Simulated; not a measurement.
# ILaBi2O4, HSE06: a self-consistent calculation at fixed positions

Program: an electronic-structure code (development build), plane waves with its own PAW datasets. The cell is a known structure type with other elements put in, then strained and with its atoms displaced. It was generated, and needn't be a real material. It carries a charge of -2 e.

## Input

Lengths are in Å, energies in eV and positions fractional. Keys for the starting density, mixing and convergence are left out.

```yaml
crystal:
  lattice:
    - [3.976181, 0.064149, 0.017003]
    - [0.064149, 3.925436, -0.033108]
    - [0.041896, -0.081578, 9.908938]
  atoms:
    - { symbol: I, position: [0.999933, 0.995465, 0.496767] }
    - { symbol: La, position: [0.994572, 0.007582, 0.999071] }
    - { symbol: Bi, position: [0.49781, 0.495284, 0.743281] }
    - { symbol: Bi, position: [0.50797, 0.497774, 0.258006] }
    - { symbol: O, position: [0.506347, 0.002378, 0.865752] }
    - { symbol: O, position: [0.989407, 0.47687, 0.863794] }
    - { symbol: O, position: [0.508511, 0.999871, 0.135901] }
    - { symbol: O, position: [0.988742, 0.493429, 0.133879] }
kpoints:
  mp_grid: { grid: [3, 3, 1], shift: [0, 0, 0] }
magnetization:
  spin_polarized: false
scf:
  occupations: { method: fermi_dirac }
hamiltonian:
  pseudopotentials: { kind: paw }
  xc: hse06
total_charge: -2
basis:
  ecutwfc: 420
```

## Result

The hybrid ran on the mesh above. Its free energy and density were then corrected to a 5×5×2 mesh, by adding the change that a PBE run showed between the two meshes.

- Free energy: -40821.4620 eV per cell, -5102.6827 eV per atom (its zero depends on the PAW datasets)
- Valence electrons: 84
- k-points at the start of the run: 5
- Spin: not polarised

Electrons near each atom are the smooth valence density's integral over a sphere (radii in Å: I 1.40, La 1.40, Bi 1.40, O 0.95). The spheres may overlap, only waves up to 11 Å⁻¹ are summed, and the values aren't ionic charges.

| Atom | Electrons |
|---|---|
| I 1 | 15.24 |
| La 2 | 8.52 |
| Bi 3 | 12.83 |
| Bi 4 | 12.83 |
| O 5 | 5.76 |
| O 6 | 5.77 |
| O 7 | 5.76 |
| O 8 | 5.76 |

Long-wave Fourier components of the smooth valence density, as the integral over the cell of the density times exp(-iG·r), in electrons:

| h k l | d, Å | Re | Im |
|---|---|---|---|
| 0 0 1 | 9.908 | 8.04 | -0.25 |
| 0 0 2 | 4.954 | -4.33 | 0.81 |
| 1 0 0 | 3.974 | -1.60 | 1.76 |
| 0 1 0 | 3.924 | -1.56 | -1.40 |
| 1 0 1 | 3.700 | -4.71 | 0.77 |
| 1 0 -1 | 3.677 | -6.03 | 1.09 |
| 0 1 -1 | 3.669 | -5.95 | -1.00 |
| 0 1 1 | 3.627 | -4.71 | -1.46 |
| 0 0 3 | 3.303 | -19.6 | -0.67 |
| 1 0 2 | 3.114 | 31.1 | 0.07 |
| 0 1 -2 | 3.101 | 30.4 | 0.16 |
| 1 0 -2 | 3.087 | 30.8 | -0.57 |
| 0 1 2 | 3.051 | 30.9 | 0.96 |
| 1 1 0 | 2.839 | 10.6 | -0.66 |

This state isn't known to be the ground state.
